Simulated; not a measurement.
# Zn2Ga2S4, PBE with spin-orbit coupling: a self-consistent calculation at fixed positions

Program: an electronic-structure code (development build), plane waves with its own PAW datasets. The cell is a known structure type with other elements put in, at an estimated volume. It was generated, and needn't be a real material.

## Input

Lengths are in Å, energies in eV and positions fractional. Keys for the starting density, mixing and convergence are left out.

```yaml
crystal:
  lattice:
    - [0.0, 0.0, 5.834602]
    - [3.661061, -3.661061, 2.917301]
    - [3.661061, 3.661061, -2.917301]
  atoms:
    - { symbol: Zn, position: [0.25, 0.0, 0.0] }
    - { symbol: Zn, position: [0.75, 0.0, 0.0] }
    - { symbol: Ga, position: [0.75, 0.5, 0.5] }
    - { symbol: Ga, position: [0.25, 0.5, 0.5] }
    - { symbol: S, position: [0.657, 0.5, 0.814] }
    - { symbol: S, position: [0.157, 0.186, 0.5] }
    - { symbol: S, position: [0.343, 0.5, 0.186] }
    - { symbol: S, position: [0.843, 0.814, 0.5] }
kpoints:
  mp_grid: { grid: [4, 4, 4], shift: [0.0, 0.0, 0.0] }
magnetization:
  noncollinear: true
  spin_orbit: true
scf:
  occupations: { method: fermi_dirac }
hamiltonian:
  pseudopotentials: { kind: paw_fr }
  xc: pbe
basis:
  ecutwfc: 420
```

## Result

- Free energy: -17813.9560 eV per cell, -2226.7445 eV per atom (its zero depends on the PAW datasets)
- Energy extrapolated to zero smearing: -17813.9023 eV per cell
- Valence electrons: 74
- k-points at the start of the run: 64 (the crystal's symmetry wasn't imposed)
- Spin: spinor wavefunctions, with every site's spin moment under 0.01 μB

Electrons near each atom are the smooth valence density's integral over a sphere (radii in Å: Zn 1.40, Ga 1.40, S 1.32). The spheres may overlap, only waves up to 11 Å⁻¹ are summed, and the values aren't ionic charges.

| Atom | Electrons |
|---|---|
| Zn 1 | 10.76 |
| Zn 2 | 10.76 |
| Ga 3 | 12.79 |
| Ga 4 | 12.79 |
| S 5 | 5.46 |
| S 6 | 5.46 |
| S 7 | 5.46 |
| S 8 | 5.46 |

Long-wave Fourier components of the smooth valence density, as its integral over the cell times exp(-iG·r), in electrons:

| h k l | d, Å | Re | Im |
|---|---|---|---|
| 0 0 1 | 5.178 | -7.20 | 0.00 |
| 0 1 0 | 5.178 | -7.20 | 0.00 |
| 0 1 1 | 3.661 | 32.9 | 0.00 |
| 0 1 -1 | 3.661 | 32.9 | 0.00 |
| 2 1 -1 | 2.917 | -23.9 | 0.00 |
| 1 0 1 | 2.856 | -7.44 | 0.00 |
| 1 0 -2 | 2.856 | 7.44 | 0.00 |
| 1 1 1 | 2.856 | 7.44 | 0.00 |
| 1 1 -2 | 2.856 | -7.44 | 0.00 |
| 1 2 0 | 2.856 | -7.44 | 0.00 |
| 1 2 -1 | 2.856 | 7.44 | 0.00 |
| 1 -1 0 | 2.856 | 7.44 | 0.00 |
| 1 -1 -1 | 2.856 | -7.44 | 0.00 |
| 0 0 2 | 2.589 | 33.1 | 0.00 |

This state isn't known to be the ground state.
